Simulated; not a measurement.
# DyO6C3H3, r2SCAN: a self-consistent calculation at fixed positions

Program: an electronic-structure code (development build), plane waves with its own PAW datasets. The cell comes from a database entry, at a slightly scaled volume.

## Input

Lengths are in Å, energies in eV and positions fractional. Keys for the starting density, mixing and convergence are left out.

```yaml
crystal:
  lattice:
    - [5.159926, 2.979082, 1.309192]
    - [-5.159926, 2.979082, 1.309192]
    - [0.0, -5.958174, 1.309192]
  atoms:
    - { symbol: Dy, position: [0.06803, 0.06803, 0.06803] }
    - { symbol: O, position: [0.1817, 0.1818, 0.785] }
    - { symbol: O, position: [0.785, 0.1817, 0.1818] }
    - { symbol: O, position: [0.1818, 0.785, 0.1817] }
    - { symbol: O, position: [0.4791, 0.4792, 0.7302] }
    - { symbol: O, position: [0.7302, 0.4791, 0.4792] }
    - { symbol: O, position: [0.4792, 0.7302, 0.4791] }
    - { symbol: C, position: [0.4575, 0.4574, 0.9191] }
    - { symbol: C, position: [0.9191, 0.4575, 0.4574] }
    - { symbol: C, position: [0.4574, 0.9191, 0.4575] }
    - { symbol: H, position: [0.693896, 0.693796, 0.213875] }
    - { symbol: H, position: [0.213875, 0.693896, 0.693796] }
    - { symbol: H, position: [0.693796, 0.213875, 0.693896] }
kpoints:
  mp_grid: { grid: [5, 5, 5], shift: [0.5, 0.5, 0.5] }
magnetization:
  spin_polarized: false
scf:
  occupations: { method: fermi_dirac }
  lower_state_search: standard
hamiltonian:
  pseudopotentials: { kind: paw }
  xc: r2scan
basis:
  ecutwfc: 500
```

## Result

- Free energy: -14831.3629 eV per cell, -1140.8741 eV per atom (its zero depends on the PAW datasets)
- Energy extrapolated to zero smearing: -14831.2284 eV per cell
- Valence electrons: 71
- k-points at the start of the run: 23
- Spin: not polarised

Electrons near each atom are the smooth valence density's integral over a sphere (radii in Å: Dy 1.40, O 0.95, C 1.06, H 0.66). The spheres may overlap, only waves up to 11 Å⁻¹ are summed, and the values aren't ionic charges.

| Atom | Electrons |
|---|---|
| Dy 1 | 17.66 |
| O 2 | 6.04 |
| O 3 | 6.04 |
| O 4 | 6.04 |
| O 5 | 6.01 |
| O 6 | 6.01 |
| O 7 | 6.01 |
| C 8 | 5.69 |
| C 9 | 5.69 |
| C 10 | 5.69 |
| H 11 | 0.92 |
| H 12 | 0.92 |
| H 13 | 0.92 |

Long-wave Fourier components of the smooth valence density, as its integral over the cell times exp(-iG·r), in electrons:

| h k l | d, Å | Re | Im |
|---|---|---|---|
| 0 1 -1 | 5.160 | 14.8 | 0.00 |
| 1 0 -1 | 5.160 | 14.8 | 0.00 |
| 1 -1 0 | 5.160 | 14.8 | 0.00 |
| 0 1 0 | 3.596 | 4.58 | -5.78 |
| 1 0 0 | 3.596 | 4.58 | -5.78 |
| 0 0 1 | 3.596 | 4.58 | -5.78 |
| 1 1 -2 | 2.979 | -0.91 | -0.80 |
| 1 -2 1 | 2.979 | -0.91 | -0.80 |
| 2 -1 -1 | 2.979 | -0.91 | 0.80 |
| 1 1 -1 | 2.950 | 15.1 | 10.0 |
| 1 -1 1 | 2.950 | 15.1 | 10.0 |
| 1 -1 -1 | 2.950 | 15.1 | -10.0 |
| 0 2 -2 | 2.580 | 20.0 | 0.01 |
| 2 0 -2 | 2.580 | 20.0 | -0.01 |

This state isn't known to be the ground state.
